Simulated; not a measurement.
# Sc4Cu4, PBE: a self-consistent calculation at fixed positions

Program: an electronic-structure code (development build), plane waves with its own PAW datasets. The cell is a slab in vacuum. It was generated, and needn't be a real material.

## Input

Lengths are in Å, energies in eV and positions fractional. Keys for the starting density, mixing and convergence are left out.

```yaml
crystal:
  lattice:
    - [3.375965, 0.0, 0.0]
    - [-0.063495, -3.327065, 0.0]
    - [0.0, 0.0, 24.487859]
  atoms:
    - { symbol: Sc, position: [0.550747, 0.485791, 0.036732] }
    - { symbol: Sc, position: [0.475955, 0.517182, 0.17289] }
    - { symbol: Sc, position: [0.520841, 0.452386, 0.30834] }
    - { symbol: Sc, position: [0.570568, 0.447693, 0.445012] }
    - { symbol: Cu, position: [0.988014, 0.984656, 0.105862] }
    - { symbol: Cu, position: [0.055998, 0.984274, 0.236313] }
    - { symbol: Cu, position: [0.060839, 0.930348, 0.375615] }
    - { symbol: Cu, position: [0.070904, 0.954871, 0.506886] }
kpoints:
  mp_grid: { grid: [5, 5, 1], shift: [0.5, 0.5, 0.0] }
magnetization:
  spin_polarized: false
scf:
  occupations: { method: fermi_dirac }
  lower_state_search: "off"
hamiltonian:
  pseudopotentials: { kind: paw }
  xc: pbe
basis:
  ecutwfc: 420
```

## Result

- Free energy: -35043.6694 eV per cell, -4380.4587 eV per atom (its zero depends on the PAW datasets)
- Energy extrapolated to zero smearing: -35043.4995 eV per cell
- Valence electrons: 120
- k-points at the start of the run: 13
- Spin: not polarised

Electrons near each atom are the smooth valence density's integral over a sphere (radii in Å: Sc 1.40, Cu 1.40). The spheres may overlap, only waves up to 11 Å⁻¹ are summed, and the values aren't ionic charges.

| Atom | Electrons |
|---|---|
| Sc 1 | 9.35 |
| Sc 2 | 9.48 |
| Sc 3 | 9.42 |
| Sc 4 | 9.40 |
| Cu 5 | 18.44 |
| Cu 6 | 18.46 |
| Cu 7 | 18.43 |
| Cu 8 | 18.21 |

Long-wave Fourier components of the smooth valence density, as its integral over the cell times exp(-iG·r), in electrons:

| h k l | d, Å | Re | Im |
|---|---|---|---|
| 0 0 1 | 24.488 | -14.3 | -69.0 |
| 0 0 2 | 12.244 | 8.50 | -3.91 |
| 0 0 3 | 8.163 | -16.0 | -19.0 |
| 0 0 4 | 6.122 | 5.59 | -3.87 |
| 0 0 5 | 4.898 | -11.9 | -4.66 |
| 0 0 6 | 4.081 | 0.17 | -12.7 |
| 0 0 7 | 3.498 | -24.7 | 19.5 |
| 1 0 0 | 3.375 | 31.4 | -11.5 |
| 1 0 1 | 3.344 | -18.5 | -7.61 |
| 1 0 -1 | 3.344 | -4.75 | 26.7 |
| 0 1 0 | 3.327 | 32.3 | 9.63 |
| 0 1 1 | 3.297 | -7.61 | -22.7 |
| 0 1 -1 | 3.297 | -17.0 | 12.8 |
| 1 0 2 | 3.254 | 4.76 | -1.25 |

This state isn't known to be the ground state.
